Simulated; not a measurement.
# P3Hf3Ca3, a composed functional: a self-consistent calculation at fixed positions

Program: an electronic-structure code (development build), plane waves with its own PAW datasets. The cell is a known structure type with other elements put in, at an estimated volume. It was generated, and needn't be a real material.

## Input

Lengths are in Å, energies in eV and positions fractional. Keys for the starting density, mixing and convergence are left out.

```yaml
crystal:
  lattice:
    - [7.094126, 0.0, 0.0]
    - [-3.547063, 6.143695, 0.0]
    - [0.0, 0.0, 4.203106]
  atoms:
    - { symbol: P, position: [0.3333, 0.6667, 0.0] }
    - { symbol: P, position: [0.6667, 0.3333, 0.0] }
    - { symbol: Hf, position: [0.2505, 0.0, 0.0] }
    - { symbol: Hf, position: [0.7495, 0.7495, 0.0] }
    - { symbol: Hf, position: [0.0, 0.2505, 0.0] }
    - { symbol: Ca, position: [0.5871, 0.0, 0.5] }
    - { symbol: Ca, position: [0.4129, 0.4129, 0.5] }
    - { symbol: Ca, position: [0.0, 0.5871, 0.5] }
    - { symbol: P, position: [0.0, 0.0, 0.5] }
kpoints:
  mp_grid: { grid: [2, 2, 3], shift: [0, 0, 0] }
magnetization:
  spin_polarized: false
scf:
  occupations: { method: fermi_dirac }
hamiltonian:
  pseudopotentials: { kind: paw }
  xc: { exchange: pbesol, correlation: pbesol, exx: { coeff: 0.385 } }
basis:
  ecutwfc: 420
```

## Result

The hybrid ran on the mesh above. Its free energy and density were then corrected to a 3×3×4 mesh, by adding the change that a PBEsol run showed between the two meshes.

- Free energy: -54609.5275 eV per cell, -6067.7253 eV per atom (its zero depends on the PAW datasets)
- Valence electrons: 123
- k-points at the start of the run: 6
- Spin: not polarised

Electrons near each atom are the smooth valence density's integral over a sphere (radii in Å: P 1.39, Hf 1.40, Ca 1.40). The spheres may overlap, only waves up to 11 Å⁻¹ are summed, and the values aren't ionic charges.

| Atom | Electrons |
|---|---|
| P 1 | 4.69 |
| P 2 | 4.69 |
| Hf 3 | 23.95 |
| Hf 4 | 23.96 |
| Hf 5 | 23.95 |
| Ca 6 | 8.60 |
| Ca 7 | 8.60 |
| Ca 8 | 8.60 |
| P 9 | 4.70 |

Long-wave Fourier components of the smooth valence density, as its integral over the cell times exp(-iG·r), in electrons:

| h k l | d, Å | Re | Im |
|---|---|---|---|
| 0 1 0 | 6.144 | 17.2 | 0.00 |
| 1 0 0 | 6.144 | 17.2 | 0.00 |
| 1 -1 0 | 6.144 | 17.2 | 0.00 |
| 0 0 1 | 4.203 | 43.9 | 0.00 |
| 1 1 0 | 3.547 | -19.9 | -25.9 |
| 1 -2 0 | 3.547 | -19.9 | -25.9 |
| 2 -1 0 | 3.547 | -19.9 | 25.9 |
| 0 1 1 | 3.469 | 18.6 | 0.00 |
| 0 1 -1 | 3.469 | 18.6 | 0.00 |
| 1 0 1 | 3.469 | 18.6 | 0.00 |
| 1 0 -1 | 3.469 | 18.6 | 0.00 |
| 1 -1 1 | 3.469 | 18.6 | 0.00 |
| 1 -1 -1 | 3.469 | 18.6 | 0.00 |
| 0 2 0 | 3.072 | -6.77 | 0.00 |

This state isn't known to be the ground state.
